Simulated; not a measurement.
# In7, r2SCAN: a self-consistent calculation at fixed positions

Program: an electronic-structure code (development build), plane waves with its own PAW datasets. The cell is a crystal's, with a point defect. It was generated, and needn't be a real material.

## Input

Lengths are in Å, energies in eV and positions fractional. Keys for the starting density, mixing and convergence are left out.

```yaml
crystal:
  lattice:
    - [-4.521507, 4.550508, 4.867669]
    - [4.550727, -4.484917, 4.833834]
    - [4.466441, 4.429851, -4.806652]
  atoms:
    - { symbol: In, position: [0.994549, 0.963596, 0.016818] }
    - { symbol: In, position: [0.996121, 0.432014, 0.008548] }
    - { symbol: In, position: [0.577266, 0.043614, 0.055064] }
    - { symbol: In, position: [0.558853, 0.973018, 0.453181] }
    - { symbol: In, position: [0.459826, 0.45978, 0.968584] }
    - { symbol: In, position: [0.51666, 0.482915, 0.615994] }
    - { symbol: In, position: [0.981862, 0.953658, 0.549171] }
kpoints:
  mp_grid: { grid: [3, 3, 3], shift: [0.0, 0.5, 0.5] }
magnetization:
  spin_polarized: false
scf:
  occupations: { method: fermi_dirac }
  lower_state_search: "off"
hamiltonian:
  pseudopotentials: { kind: paw }
  xc: r2scan
basis:
  ecutwfc: 500
```

## Result

- Free energy: -39277.2946 eV per cell, -5611.0421 eV per atom (its zero depends on the PAW datasets)
- Energy extrapolated to zero smearing: -39277.1918 eV per cell
- Valence electrons: 91
- k-points at the start of the run: 14
- Spin: not polarised

Electrons near each atom are the smooth valence density's integral over a sphere (radii in Å: In 1.40). The spheres may overlap, only waves up to 11 Å⁻¹ are summed, and the values aren't ionic charges.

| Atom | Electrons |
|---|---|
| In 1 | 11.20 |
| In 2 | 11.20 |
| In 3 | 11.20 |
| In 4 | 11.22 |
| In 5 | 11.23 |
| In 6 | 11.23 |
| In 7 | 11.21 |

Long-wave Fourier components of the smooth valence density, as its integral over the cell times exp(-iG·r), in electrons:

| h k l | d, Å | Re | Im |
|---|---|---|---|
| 1 0 0 | 6.635 | -8.95 | 9.68 |
| 0 1 0 | 6.625 | 11.4 | -4.08 |
| 1 0 -1 | 6.584 | 7.78 | -1.61 |
| 0 1 -1 | 6.545 | -12.4 | 2.08 |
| 1 -1 0 | 6.402 | 13.4 | 5.99 |
| 0 0 1 | 6.324 | 14.1 | 4.22 |
| 1 1 -1 | 4.850 | -5.26 | -12.4 |
| 1 -1 -1 | 4.508 | -11.2 | -14.2 |
| 1 -1 1 | 4.490 | -3.03 | 18.7 |
| 2 0 -1 | 3.876 | 13.6 | -1.39 |
| 1 1 0 | 3.875 | 10.4 | 14.5 |
| 0 2 -1 | 3.856 | 10.6 | -1.91 |
| 1 1 -2 | 3.823 | -0.35 | 23.8 |
| 2 -1 0 | 3.741 | 4.50 | -10.8 |

This state isn't known to be the ground state.
